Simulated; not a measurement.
# Cr4V2C4, a composed functional: a self-consistent calculation at fixed positions

Program: an electronic-structure code (development build), plane waves with its own PAW datasets. The cell is strained, with displaced atoms. It was generated, and needn't be a real material.

## Input

Lengths are in Å, energies in eV and positions fractional. Keys for the starting density, mixing and convergence are left out.

```yaml
crystal:
  lattice:
    - [2.775588, 0.001922, -0.003811]
    - [1.384668, -4.545361, 0.000522]
    - [0.009345, 0.003659, -6.792133]
  atoms:
    - { symbol: Cr, position: [0.159492, 0.721837, 0.927337] }
    - { symbol: Cr, position: [0.843249, 0.284321, 0.427835] }
    - { symbol: Cr, position: [0.855247, 0.284613, 0.069095] }
    - { symbol: Cr, position: [0.15148, 0.724489, 0.573818] }
    - { symbol: V, position: [0.417532, 0.179118, 0.748625] }
    - { symbol: V, position: [0.61098, 0.805603, 0.248152] }
    - { symbol: C, position: [0.747339, 0.503251, 0.749362] }
    - { symbol: C, position: [0.256738, 0.50977, 0.251605] }
    - { symbol: C, position: [0.52241, 0.989273, 0.997541] }
    - { symbol: C, position: [0.481896, 0.00527, 0.483217] }
kpoints:
  mp_grid: { grid: [7, 4, 3], shift: [0.0, 0.0, 0.0] }
magnetization:
  spin_polarized: false
scf:
  occupations: { method: fermi_dirac }
  lower_state_search: "off"
hamiltonian:
  pseudopotentials: { kind: paw }
  xc: { exchange: { rpbe: 0.2, slater: 0.8 }, correlation: pbe }
basis:
  ecutwfc: 420
```

## Result

- Free energy: -19931.6200 eV per cell, -1993.1620 eV per atom (its zero depends on the PAW datasets)
- Energy extrapolated to zero smearing: -19931.5105 eV per cell
- Valence electrons: 98
- k-points at the start of the run: 43
- Spin: not polarised

Electrons near each atom are the smooth valence density's integral over a sphere (radii in Å: Cr 1.40, V 1.40, C 1.06). The spheres may overlap, only waves up to 11 Å⁻¹ are summed, and the values aren't ionic charges.

| Atom | Electrons |
|---|---|
| Cr 1 | 14.73 |
| Cr 2 | 14.64 |
| Cr 3 | 14.45 |
| Cr 4 | 14.54 |
| V 5 | 13.51 |
| V 6 | 13.88 |
| C 7 | 3.99 |
| C 8 | 4.07 |
| C 9 | 4.39 |
| C 10 | 4.39 |

Long-wave Fourier components of the smooth valence density, as its integral over the cell times exp(-iG·r), in electrons:

| h k l | d, Å | Re | Im |
|---|---|---|---|
| 0 0 1 | 6.792 | 0.15 | 0.05 |
| 0 1 0 | 4.546 | -0.64 | 0.98 |
| 0 1 -1 | 3.780 | 0.28 | -0.59 |
| 0 1 1 | 3.776 | -0.58 | 1.39 |
| 0 0 2 | 3.396 | 6.81 | 0.47 |
| 0 1 -2 | 2.722 | -2.25 | -0.99 |
| 0 1 2 | 2.719 | -1.52 | -0.51 |
| 1 0 0 | 2.656 | 3.02 | 0.88 |
| 1 1 0 | 2.654 | 7.25 | -0.42 |
| 1 0 1 | 2.476 | 16.3 | -0.45 |
| 1 1 1 | 2.474 | -14.4 | 0.51 |
| 1 0 -1 | 2.471 | -15.9 | 0.59 |
| 1 1 -1 | 2.470 | 14.0 | -1.25 |
| 0 2 0 | 2.273 | -30.6 | 0.30 |

This state isn't known to be the ground state.
